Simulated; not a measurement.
# TiInAu2, a composed functional: a self-consistent calculation at fixed positions

Program: an electronic-structure code (development build), plane waves with its own PAW datasets. The cell is disordered. It was generated, and needn't be a real material.

## Input

Lengths are in Å, energies in eV and positions fractional. Keys for the starting density, mixing and convergence are left out.

```yaml
crystal:
  lattice:
    - [4.269356, 0.058875, -0.056825]
    - [0.154722, 4.370464, -0.17843]
    - [1.674193, -0.026649, 4.122331]
  atoms:
    - { symbol: Ti, position: [0.588706, 0.240166, 0.984661] }
    - { symbol: In, position: [0.066953, 0.049626, 0.449018] }
    - { symbol: Au, position: [0.476697, 0.737388, 0.663332] }
    - { symbol: Au, position: [0.997695, 0.562216, 0.164332] }
kpoints:
  mp_grid: { grid: [5, 4, 4], shift: [0.5, 0.5, 0.0] }
magnetization:
  spin_polarized: false
scf:
  occupations: { method: gaussian, width: 0.012 }
  lower_state_search: "off"
hamiltonian:
  pseudopotentials: { kind: paw }
  xc: { exchange: r2scan, correlation: pbesol }
basis:
  ecutwfc: 500
```

## Result

- Free energy: -34482.3208 eV per cell, -8620.5802 eV per atom (its zero depends on the PAW datasets)
- Energy extrapolated to zero smearing: -34482.3207 eV per cell
- Valence electrons: 63
- k-points at the start of the run: 40
- Spin: not polarised

Electrons near each atom are the smooth valence density's integral over a sphere (radii in Å: Ti 1.40, In 1.40, Au 1.40). The spheres may overlap, only waves up to 11 Å⁻¹ are summed, and the values aren't ionic charges.

| Atom | Electrons |
|---|---|
| Ti 1 | 10.88 |
| In 2 | 11.87 |
| Au 3 | 18.10 |
| Au 4 | 18.21 |

Long-wave Fourier components of the smooth valence density, as its integral over the cell times exp(-iG·r), in electrons:

| h k l | d, Å | Re | Im |
|---|---|---|---|
| 0 1 0 | 4.365 | -5.15 | 8.43 |
| 0 0 1 | 4.139 | -0.23 | -2.13 |
| 1 0 0 | 3.969 | 1.22 | -1.10 |
| 1 0 1 | 3.597 | -0.47 | -17.3 |
| 0 1 -1 | 3.085 | -5.41 | -15.4 |
| 1 1 0 | 3.037 | 0.69 | -5.95 |
| 0 1 1 | 2.928 | -17.4 | -2.39 |
| 1 -1 0 | 2.846 | -7.86 | 0.35 |
| 1 1 1 | 2.795 | 2.22 | 27.6 |
| 1 -1 1 | 2.757 | -27.9 | -7.21 |
| 1 0 -1 | 2.451 | -0.81 | 24.7 |
| 1 1 -1 | 2.205 | -13.9 | 6.63 |
| 1 0 2 | 2.193 | -0.90 | 3.54 |
| 0 2 0 | 2.183 | -3.29 | -10.7 |

This state isn't known to be the ground state.
